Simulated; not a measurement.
# BiCdCs2Cl6, Hartree-Fock: a self-consistent calculation at fixed positions

Program: an electronic-structure code (development build), plane waves with its own PAW datasets. The cell is a known structure type with other elements put in, then strained and with its atoms displaced. It was generated, and needn't be a real material.

## Input

Lengths are in Å, energies in eV and positions fractional. Keys for the starting density, mixing and convergence are left out.

```yaml
crystal:
  lattice:
    - [-0.028859, 5.33685, 5.372222]
    - [5.381273, -0.068395, 5.411757]
    - [5.357845, 5.352957, -0.044966]
  atoms:
    - { symbol: Bi, position: [0.022145, 0.015343, 0.988168] }
    - { symbol: Cd, position: [0.497702, 0.517064, 0.491717] }
    - { symbol: Cs, position: [0.742084, 0.75142, 0.752026] }
    - { symbol: Cs, position: [0.25935, 0.217209, 0.254608] }
    - { symbol: Cl, position: [0.78401, 0.733334, 0.242056] }
    - { symbol: Cl, position: [0.249683, 0.234056, 0.732089] }
    - { symbol: Cl, position: [0.248702, 0.740947, 0.767991] }
    - { symbol: Cl, position: [0.743183, 0.231258, 0.241401] }
    - { symbol: Cl, position: [0.744615, 0.262592, 0.75494] }
    - { symbol: Cl, position: [0.245407, 0.761943, 0.257058] }
kpoints:
  mp_grid: { grid: [2, 2, 2], shift: [0, 0, 0] }
magnetization:
  spin_polarized: false
scf:
  occupations: { method: fermi_dirac }
hamiltonian:
  pseudopotentials: { kind: paw }
  xc: hf
basis:
  ecutwfc: 420
```

## Result

The hybrid ran on the mesh above. Its free energy and density were then corrected to a 3×3×3 mesh, by adding the change that a PBE run showed between the two meshes.

- Free energy: -38071.2626 eV per cell, -3807.1263 eV per atom (its zero depends on the PAW datasets)
- Valence electrons: 95
- k-points at the start of the run: 8
- Spin: not polarised

Electrons near each atom are the smooth valence density's integral over a sphere (radii in Å: Bi 1.40, Cd 1.40, Cs 1.40, Cl 1.28). The spheres may overlap, only waves up to 11 Å⁻¹ are summed, and the values aren't ionic charges.

| Atom | Electrons |
|---|---|
| Bi 1 | 12.63 |
| Cd 2 | 18.53 |
| Cs 3 | 6.65 |
| Cs 4 | 6.66 |
| Cl 5 | 6.28 |
| Cl 6 | 6.34 |
| Cl 7 | 6.30 |
| Cl 8 | 6.31 |
| Cl 9 | 6.27 |
| Cl 10 | 6.30 |

Long-wave Fourier components of the smooth valence density, as its integral over the cell times exp(-iG·r), in electrons:

| h k l | d, Å | Re | Im |
|---|---|---|---|
| 0 1 0 | 6.277 | -3.75 | 0.97 |
| 0 0 1 | 6.241 | -5.08 | -0.11 |
| 1 0 0 | 6.216 | -5.29 | -1.98 |
| 1 1 1 | 6.172 | -3.11 | -0.86 |
| 1 1 0 | 5.414 | 28.0 | -4.61 |
| 0 1 1 | 5.384 | 28.2 | -2.00 |
| 1 0 1 | 5.378 | 28.1 | 0.43 |
| 0 1 -1 | 3.846 | 23.9 | -1.75 |
| 1 -1 0 | 3.824 | 23.8 | -1.81 |
| 1 0 -1 | 3.820 | 24.2 | -0.58 |
| 1 2 1 | 3.815 | 23.9 | -7.92 |
| 1 1 2 | 3.787 | 24.2 | 1.90 |
| 2 1 1 | 3.786 | 23.8 | -0.86 |
| 1 2 0 | 3.277 | -7.20 | -0.15 |

This state isn't known to be the ground state.
